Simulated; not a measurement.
# Ir4Lu4Si4, PBE: a self-consistent calculation at fixed positions

Program: an electronic-structure code (development build), plane waves with its own PAW datasets. The cell is strained, with displaced atoms. It was generated, and needn't be a real material.

## Input

Lengths are in Å, energies in eV and positions fractional. Keys for the starting density, mixing and convergence are left out.

```yaml
crystal:
  lattice:
    - [6.992177, -0.03076, -0.049855]
    - [-0.019128, 4.199561, 0.045279]
    - [-0.055757, 0.081435, 7.144177]
  atoms:
    - { symbol: Ir, position: [0.372131, 0.299504, 0.451737] }
    - { symbol: Ir, position: [0.16026, 0.791457, 0.947661] }
    - { symbol: Ir, position: [0.833476, 0.238434, 0.048071] }
    - { symbol: Ir, position: [0.688205, 0.760986, 0.563321] }
    - { symbol: Lu, position: [0.978112, 0.301235, 0.679084] }
    - { symbol: Lu, position: [0.528459, 0.746877, 0.179506] }
    - { symbol: Lu, position: [0.517295, 0.207968, 0.832754] }
    - { symbol: Lu, position: [0.005919, 0.732623, 0.29352] }
    - { symbol: Si, position: [0.203437, 0.232298, 0.105054] }
    - { symbol: Si, position: [0.264488, 0.769099, 0.596803] }
    - { symbol: Si, position: [0.712098, 0.275983, 0.376646] }
    - { symbol: Si, position: [0.774797, 0.728971, 0.867425] }
kpoints:
  mp_grid: { grid: [3, 4, 3], shift: [0.5, 0.0, 0.5] }
magnetization:
  spin_polarized: false
scf:
  occupations: { method: fermi_dirac, width: 0.0561 }
  lower_state_search: "off"
hamiltonian:
  pseudopotentials: { kind: paw }
  xc: pbe
basis:
  ecutwfc: 420
```

## Result

- Free energy: -109224.4928 eV per cell, -9102.0411 eV per atom (its zero depends on the PAW datasets)
- Energy extrapolated to zero smearing: -109224.4696 eV per cell
- Valence electrons: 184
- k-points at the start of the run: 19
- Spin: not polarised

Electrons near each atom are the smooth valence density's integral over a sphere (radii in Å: Ir 1.40, Lu 1.40, Si 1.40). The spheres may overlap, only waves up to 11 Å⁻¹ are summed, and the values aren't ionic charges.

| Atom | Electrons |
|---|---|
| Ir 1 | 16.07 |
| Ir 2 | 16.19 |
| Ir 3 | 16.23 |
| Ir 4 | 16.21 |
| Lu 5 | 23.05 |
| Lu 6 | 23.03 |
| Lu 7 | 23.09 |
| Lu 8 | 23.08 |
| Si 9 | 3.83 |
| Si 10 | 3.57 |
| Si 11 | 3.86 |
| Si 12 | 4.06 |

Long-wave Fourier components of the smooth valence density, as its integral over the cell times exp(-iG·r), in electrons:

| h k l | d, Å | Re | Im |
|---|---|---|---|
| 0 0 1 | 7.142 | 5.31 | -0.43 |
| 1 0 0 | 6.991 | 0.07 | 12.4 |
| 1 0 -1 | 5.034 | -2.43 | -0.54 |
| 1 0 1 | 4.960 | -8.06 | 0.28 |
| 0 1 0 | 4.199 | -2.66 | 1.85 |
| 0 1 1 | 3.655 | 60.2 | 4.12 |
| 1 -1 0 | 3.613 | -10.9 | -3.79 |
| 1 1 0 | 3.586 | -5.61 | 4.48 |
| 0 1 -1 | 3.585 | -36.1 | -2.61 |
| 0 0 2 | 3.571 | -12.3 | -4.24 |
| 2 0 0 | 3.496 | 47.2 | -4.71 |
| 1 -1 -1 | 3.259 | -27.3 | 8.07 |
| 1 1 1 | 3.219 | 31.7 | -7.73 |
| 1 0 -2 | 3.200 | -26.3 | 3.72 |

This state isn't known to be the ground state.
